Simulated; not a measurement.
# H4Ti2Ni2, a composed functional: a self-consistent calculation at fixed positions

Program: an electronic-structure code (development build), plane waves with its own PAW datasets. The cell is a known structure type with other elements put in, at an estimated volume. It was generated, and needn't be a real material.

## Input

Lengths are in Å, energies in eV and positions fractional. Keys for the starting density, mixing and convergence are left out.

```yaml
crystal:
  lattice:
    - [4.68091, 0.0, 0.0]
    - [-0.573173, 4.634668, 0.0]
    - [0.0, 0.0, 2.818687]
  atoms:
    - { symbol: H, position: [0.0, 0.0, 0.0] }
    - { symbol: Ti, position: [0.274, 0.231, 0.5] }
    - { symbol: Ti, position: [0.726, 0.769, 0.5] }
    - { symbol: H, position: [0.5, 0.0, 0.0] }
    - { symbol: H, position: [0.0, 0.5, 0.5] }
    - { symbol: H, position: [0.5, 0.5, 0.0] }
    - { symbol: Ni, position: [0.2, 0.736, 0.0] }
    - { symbol: Ni, position: [0.8, 0.264, 0.0] }
kpoints:
  mp_grid: { grid: [3, 3, 4], shift: [0, 0, 0] }
magnetization:
  spin_polarized: false
scf:
  occupations: { method: fermi_dirac }
hamiltonian:
  pseudopotentials: { kind: paw }
  xc:
    exchange: pbe
    correlation: pbe
    exx: { coeff: 0.115, omega: 0.136 }
basis:
  ecutwfc: 420
```

## Result

The hybrid ran on the mesh above. Its free energy and density were then corrected to a 4×4×6 mesh, by adding the change that a PBE run showed between the two meshes.

- Free energy: -16742.1018 eV per cell, -2092.7627 eV per atom (its zero depends on the PAW datasets)
- Valence electrons: 64
- k-points at the start of the run: 15
- Spin: not polarised

Electrons near each atom are the smooth valence density's integral over a sphere (radii in Å: H 0.66, Ti 1.40, Ni 1.38). The spheres may overlap, only waves up to 11 Å⁻¹ are summed, and the values aren't ionic charges.

| Atom | Electrons |
|---|---|
| H 1 | 0.75 |
| Ti 2 | 11.12 |
| Ti 3 | 11.12 |
| H 4 | 0.71 |
| H 5 | 0.69 |
| H 6 | 0.69 |
| Ni 7 | 18.11 |
| Ni 8 | 18.11 |

Long-wave Fourier components of the smooth valence density, as its integral over the cell times exp(-iG·r), in electrons:

| h k l | d, Å | Re | Im |
|---|---|---|---|
| 1 0 0 | 4.646 | 7.00 | 0.00 |
| 0 1 0 | 4.635 | -0.52 | 0.00 |
| 1 -1 0 | 3.503 | -12.7 | 0.00 |
| 1 1 0 | 3.096 | 10.6 | 0.00 |
| 0 0 1 | 2.819 | 13.9 | 0.00 |
| 1 0 1 | 2.410 | 8.16 | 0.00 |
| 1 0 -1 | 2.410 | 8.16 | 0.00 |
| 0 1 1 | 2.408 | -2.46 | 0.00 |
| 0 1 -1 | 2.408 | -2.46 | 0.00 |
| 2 0 0 | 2.323 | -28.1 | 0.00 |
| 0 2 0 | 2.317 | -32.3 | 0.00 |
| 1 -1 1 | 2.196 | -31.3 | 0.00 |
| 1 -1 -1 | 2.196 | -31.3 | 0.00 |
| 2 -1 0 | 2.187 | -16.0 | 0.00 |

This state isn't known to be the ground state.
